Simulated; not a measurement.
# Sb4Gd2Li2, PBE: a self-consistent calculation at fixed positions

Program: an electronic-structure code (development build), plane waves with its own PAW datasets. The cell is a known structure type with other elements put in, at an estimated volume. It was generated, and needn't be a real material.

## Input

Lengths are in Å, energies in eV and positions fractional. Keys for the starting density, mixing and convergence are left out.

```yaml
crystal:
  lattice:
    - [0.0, 5.26553705, 0.0]
    - [5.26553705, 0.0, 0.0]
    - [2.63276803, 2.63276803, -5.94210171]
  atoms:
    - { symbol: Sb, position: [0.219, 0.219, 0.562] }
    - { symbol: Sb, position: [0.969, 0.469, 0.062] }
    - { symbol: Sb, position: [0.531, 0.031, 0.938] }
    - { symbol: Sb, position: [0.781, 0.781, 0.438] }
    - { symbol: Gd, position: [0.0, 0.0, 0.0], spin: 7.0 }
    - { symbol: Gd, position: [0.75, 0.25, 0.5], spin: 7.0 }
    - { symbol: Li, position: [0.5, 0.5, 0.0] }
    - { symbol: Li, position: [0.25, 0.75, 0.5] }
kpoints:
  mp_grid: { grid: [4, 4, 3], shift: [0.5, 0.5, 0.0] }
magnetization:
  spin_polarized: true
scf:
  occupations: { method: cold, width: 0.2199 }
hamiltonian:
  pseudopotentials: { kind: paw }
  xc: pbe
basis:
  ecutwfc: 420
```

## Result

- Free energy: -45008.6413 eV per cell, -5626.0802 eV per atom (its zero depends on the PAW datasets)
- Energy extrapolated to zero smearing: -45008.6293 eV per cell
- Valence electrons: 102
- k-points at the start of the run: 16
- Spin: collinear
- Total spin moment of the cell: about 13.2 μB

Electrons near each atom are the smooth valence density's integral over a sphere (radii in Å: Sb 1.40, Gd 1.40, Li 1.40). The spheres may overlap, only waves up to 11 Å⁻¹ are summed, and the values aren't ionic charges. The spin moments are the program's own, from other spheres that don't overlap.

| Atom | Electrons | Spin moment, μB |
|---|---|---|
| Sb 1 | 13.50 | -0.05 |
| Sb 2 | 13.50 | -0.05 |
| Sb 3 | 13.50 | -0.05 |
| Sb 4 | 13.50 | -0.05 |
| Gd 5 | 16.53 | 6.72 |
| Gd 6 | 16.53 | 6.72 |
| Li 7 | 2.87 | -0.01 |
| Li 8 | 2.87 | -0.01 |

Long-wave Fourier components of the smooth valence density, as its integral over the cell times exp(-iG·r), in electrons:

| h k l | d, Å | Re | Im |
|---|---|---|---|
| 0 1 0 | 4.814 | 16.5 | -16.5 |
| 1 0 0 | 4.814 | 16.5 | 16.5 |
| 0 1 1 | 4.814 | 16.5 | 16.5 |
| 1 0 1 | 4.814 | 16.5 | -16.5 |
| 0 1 -1 | 3.166 | -1.23 | -1.23 |
| 1 0 -1 | 3.166 | -1.23 | 1.23 |
| 0 1 2 | 3.166 | -1.23 | 1.23 |
| 1 0 2 | 3.166 | -1.23 | -1.23 |
| 1 1 0 | 3.155 | -8.65 | 0.00 |
| 1 1 2 | 3.155 | -8.65 | 0.00 |
| 1 -1 1 | 3.155 | -8.65 | 0.00 |
| 1 -1 -1 | 3.155 | -8.65 | 0.00 |
| 0 0 2 | 2.971 | 49.4 | 0.00 |
| 0 2 1 | 2.633 | 53.5 | 0.00 |

This state isn't known to be the ground state.
